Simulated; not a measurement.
# Pb2Br6W, PBE: a self-consistent calculation at fixed positions

Program: an electronic-structure code (development build), plane waves with its own PAW datasets. The cell is a slab in vacuum. It was generated, and needn't be a real material.

## Input

Lengths are in Å, energies in eV and positions fractional. Keys for the starting density, mixing and convergence are left out.

```yaml
crystal:
  lattice:
    - [7.277605, 0.0, 0.0]
    - [-3.643684, 6.287364, 0.0]
    - [0.0, 0.0, 20.02548033]
  atoms:
    - { symbol: Pb, position: [0.47494, 0.486105, 0.56879382] }
    - { symbol: Pb, position: [0.215227, 0.849997, 0.42445923] }
    - { symbol: Br, position: [0.187706, 0.364361, 0.4370525] }
    - { symbol: Br, position: [0.992886, 0.461845, 0.57326665] }
    - { symbol: Br, position: [0.530815, 0.029751, 0.57455409] }
    - { symbol: Br, position: [0.653482, 0.862056, 0.42873785] }
    - { symbol: Br, position: [0.991837, 0.016984, 0.57554077] }
    - { symbol: Br, position: [0.64515, 0.283863, 0.42860345] }
    - { symbol: W, position: [0.841311, 0.200318, 0.49723419] }
kpoints:
  mp_grid: { grid: [3, 3, 1], shift: [0.0, 0.0, 0.0] }
magnetization:
  spin_polarized: false
scf:
  occupations: { method: fermi_dirac, width: 0.0119 }
  lower_state_search: "off"
hamiltonian:
  pseudopotentials: { kind: paw }
  xc: pbe
efield:
  axis: 3
  dipole_correction: true
  amplitude: 0.219
basis:
  ecutwfc: 420
```

## Result

- Free energy: -50897.8244 eV per cell, -5655.3138 eV per atom (its zero depends on the PAW datasets)
- Energy extrapolated to zero smearing: -50897.8208 eV per cell
- Valence electrons: 84
- k-points at the start of the run: 5
- Spin: not polarised

Electrons near each atom are the smooth valence density's integral over a sphere (radii in Å: Pb 1.40, Br 1.40, W 1.40). The spheres may overlap, only waves up to 11 Å⁻¹ are summed, and the values aren't ionic charges.

| Atom | Electrons |
|---|---|
| Pb 1 | 11.71 |
| Pb 2 | 11.76 |
| Br 3 | 6.12 |
| Br 4 | 6.30 |
| Br 5 | 6.12 |
| Br 6 | 6.12 |
| Br 7 | 6.07 |
| Br 8 | 6.29 |
| W 9 | 12.82 |

Long-wave Fourier components of the smooth valence density, as its integral over the cell times exp(-iG·r), in electrons:

| h k l | d, Å | Re | Im |
|---|---|---|---|
| 0 0 1 | 20.026 | -75.5 | -0.13 |
| 0 0 2 | 10.013 | 53.2 | 0.27 |
| 0 0 3 | 6.675 | -24.8 | -0.45 |
| 1 -1 0 | 6.301 | -8.99 | 9.65 |
| 1 0 0 | 6.297 | -1.25 | 2.34 |
| 0 1 0 | 6.287 | 3.57 | -11.4 |
| 1 -1 1 | 6.010 | 5.89 | -3.71 |
| 1 -1 -1 | 6.010 | 11.0 | -15.4 |
| 1 0 1 | 6.007 | -2.34 | -4.23 |
| 1 0 -1 | 6.007 | 3.57 | -1.74 |
| 0 1 1 | 5.999 | 0.52 | 6.52 |
| 0 1 -1 | 5.999 | -6.81 | 16.2 |
| 1 -1 2 | 5.333 | -2.77 | -0.80 |
| 1 -1 -2 | 5.333 | -11.2 | 19.6 |

This state isn't known to be the ground state.
